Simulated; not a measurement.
# Ta5Sb4, PBE: a self-consistent calculation at fixed positions

Program: an electronic-structure code (development build), plane waves with its own PAW datasets. The cell is a known structure type with other elements put in, then strained and with its atoms displaced. It was generated, and needn't be a real material.

## Input

Lengths are in Å, energies in eV and positions fractional. Keys for the starting density, mixing and convergence are left out.

```yaml
crystal:
  lattice:
    - [0.041435, 0.054718, 3.658365]
    - [5.293272, -5.186395, 1.810209]
    - [5.104823, 5.03938, -1.69184]
  atoms:
    - { symbol: Ta, position: [0.967101, 0.010916, 0.97496] }
    - { symbol: Sb, position: [0.227241, 0.775391, 0.356649] }
    - { symbol: Sb, position: [0.044012, 0.655405, 0.792438] }
    - { symbol: Sb, position: [0.759521, 0.213178, 0.672959] }
    - { symbol: Sb, position: [0.949267, 0.350964, 0.21847] }
    - { symbol: Ta, position: [0.357936, 0.937357, 0.669504] }
    - { symbol: Ta, position: [0.313377, 0.315599, 0.9388] }
    - { symbol: Ta, position: [0.675858, 0.052544, 0.325324] }
    - { symbol: Ta, position: [0.643138, 0.67208, 0.045931] }
kpoints:
  mp_grid: { grid: [5, 3, 3], shift: [0.0, 0.0, 0.5] }
magnetization:
  spin_polarized: false
scf:
  occupations: { method: fermi_dirac }
  lower_state_search: "off"
hamiltonian:
  pseudopotentials: { kind: paw }
  xc: pbe
basis:
  ecutwfc: 420
```

## Result

- Free energy: -75597.8856 eV per cell, -8399.7651 eV per atom (its zero depends on the PAW datasets)
- Energy extrapolated to zero smearing: -75597.8221 eV per cell
- Valence electrons: 125
- k-points at the start of the run: 23
- Spin: not polarised

Electrons near each atom are the smooth valence density's integral over a sphere (radii in Å: Ta 1.40, Sb 1.40). The spheres may overlap, only waves up to 11 Å⁻¹ are summed, and the values aren't ionic charges.

| Atom | Electrons |
|---|---|
| Ta 1 | 11.28 |
| Sb 2 | 13.42 |
| Sb 3 | 13.53 |
| Sb 4 | 13.54 |
| Sb 5 | 13.38 |
| Ta 6 | 11.35 |
| Ta 7 | 11.35 |
| Ta 8 | 11.20 |
| Ta 9 | 11.30 |

Long-wave Fourier components of the smooth valence density, as its integral over the cell times exp(-iG·r), in electrons:

| h k l | d, Å | Re | Im |
|---|---|---|---|
| 0 1 0 | 7.415 | 12.6 | -0.01 |
| 0 0 1 | 7.203 | 13.6 | 3.81 |
| 0 1 1 | 5.196 | -12.6 | 0.21 |
| 0 1 -1 | 5.137 | -13.3 | -4.86 |
| 0 2 0 | 3.707 | -15.8 | -2.22 |
| 0 0 2 | 3.601 | -15.1 | 6.16 |
| 1 0 0 | 3.479 | 12.5 | 1.87 |
| 1 1 0 | 3.475 | 9.62 | 1.30 |
| 1 0 -1 | 3.424 | 2.49 | 2.25 |
| 1 1 -1 | 3.412 | 0.01 | -0.46 |
| 0 2 1 | 3.312 | 13.4 | -4.06 |
| 0 2 -1 | 3.281 | -9.94 | -1.48 |
| 0 1 2 | 3.254 | -8.63 | 4.49 |
| 0 1 -2 | 3.225 | 13.9 | 2.18 |

This state isn't known to be the ground state.
